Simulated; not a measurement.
# H4Pd4Bi2, PBE: a self-consistent calculation at fixed positions

Program: an electronic-structure code (development build), plane waves with its own PAW datasets. The cell is a known structure type with other elements put in, then strained and with its atoms displaced. It was generated, and needn't be a real material.

## Input

Lengths are in Å, energies in eV and positions fractional. Keys for the starting density, mixing and convergence are left out.

```yaml
crystal:
  lattice:
    - [6.545418, 0.024492, -0.024346]
    - [0.024492, 6.573074, 0.020398]
    - [-0.011409, 0.009559, 3.155861]
  atoms:
    - { symbol: H, position: [0.157656, 0.675965, 0.583585] }
    - { symbol: H, position: [0.318188, 0.162846, 0.565873] }
    - { symbol: H, position: [0.8287, 0.304727, 0.499118] }
    - { symbol: H, position: [0.663156, 0.823974, 0.476646] }
    - { symbol: Pd, position: [0.372925, 0.869497, 0.013546] }
    - { symbol: Pd, position: [0.131389, 0.36801, 0.943294] }
    - { symbol: Pd, position: [0.610943, 0.146993, 0.983035] }
    - { symbol: Pd, position: [0.84906, 0.664682, 0.985449] }
    - { symbol: Bi, position: [0.999187, 0.98397, 0.974065] }
    - { symbol: Bi, position: [0.50729, 0.499878, 0.045533] }
kpoints:
  mp_grid: { grid: [3, 3, 6], shift: [0.5, 0.0, 0.5] }
magnetization:
  spin_polarized: false
scf:
  occupations: { method: fermi_dirac }
  lower_state_search: "off"
hamiltonian:
  pseudopotentials: { kind: paw }
  xc: pbe
basis:
  ecutwfc: 420
```

## Result

- Free energy: -52740.5298 eV per cell, -5274.0530 eV per atom (its zero depends on the PAW datasets)
- Energy extrapolated to zero smearing: -52740.4712 eV per cell
- Valence electrons: 106
- k-points at the start of the run: 27
- Spin: not polarised

Electrons near each atom are the smooth valence density's integral over a sphere (radii in Å: H 0.66, Pd 1.40, Bi 1.40). The spheres may overlap, only waves up to 11 Å⁻¹ are summed, and the values aren't ionic charges.

| Atom | Electrons |
|---|---|
| H 1 | 0.50 |
| H 2 | 0.50 |
| H 3 | 0.49 |
| H 4 | 0.51 |
| Pd 5 | 17.41 |
| Pd 6 | 17.22 |
| Pd 7 | 17.43 |
| Pd 8 | 17.53 |
| Bi 9 | 13.13 |
| Bi 10 | 13.14 |

Long-wave Fourier components of the smooth valence density, as its integral over the cell times exp(-iG·r), in electrons:

| h k l | d, Å | Re | Im |
|---|---|---|---|
| 0 1 0 | 6.573 | 1.71 | 2.16 |
| 1 0 0 | 6.545 | -3.22 | 0.68 |
| 1 1 0 | 4.655 | -6.75 | 1.84 |
| 1 -1 0 | 4.621 | -0.76 | -3.35 |
| 0 2 0 | 3.286 | 3.96 | 3.50 |
| 2 0 0 | 3.273 | 12.5 | -1.25 |
| 0 0 1 | 3.156 | 61.1 | 5.10 |
| 1 2 0 | 2.946 | 29.0 | -1.22 |
| 2 1 0 | 2.938 | -29.9 | 0.71 |
| 1 -2 0 | 2.928 | -31.2 | -8.73 |
| 2 -1 0 | 2.921 | 36.5 | 7.39 |
| 0 1 1 | 2.852 | 5.13 | 2.08 |
| 1 0 -1 | 2.851 | -3.79 | -5.64 |
| 0 1 -1 | 2.838 | -1.92 | 1.74 |

This state isn't known to be the ground state.
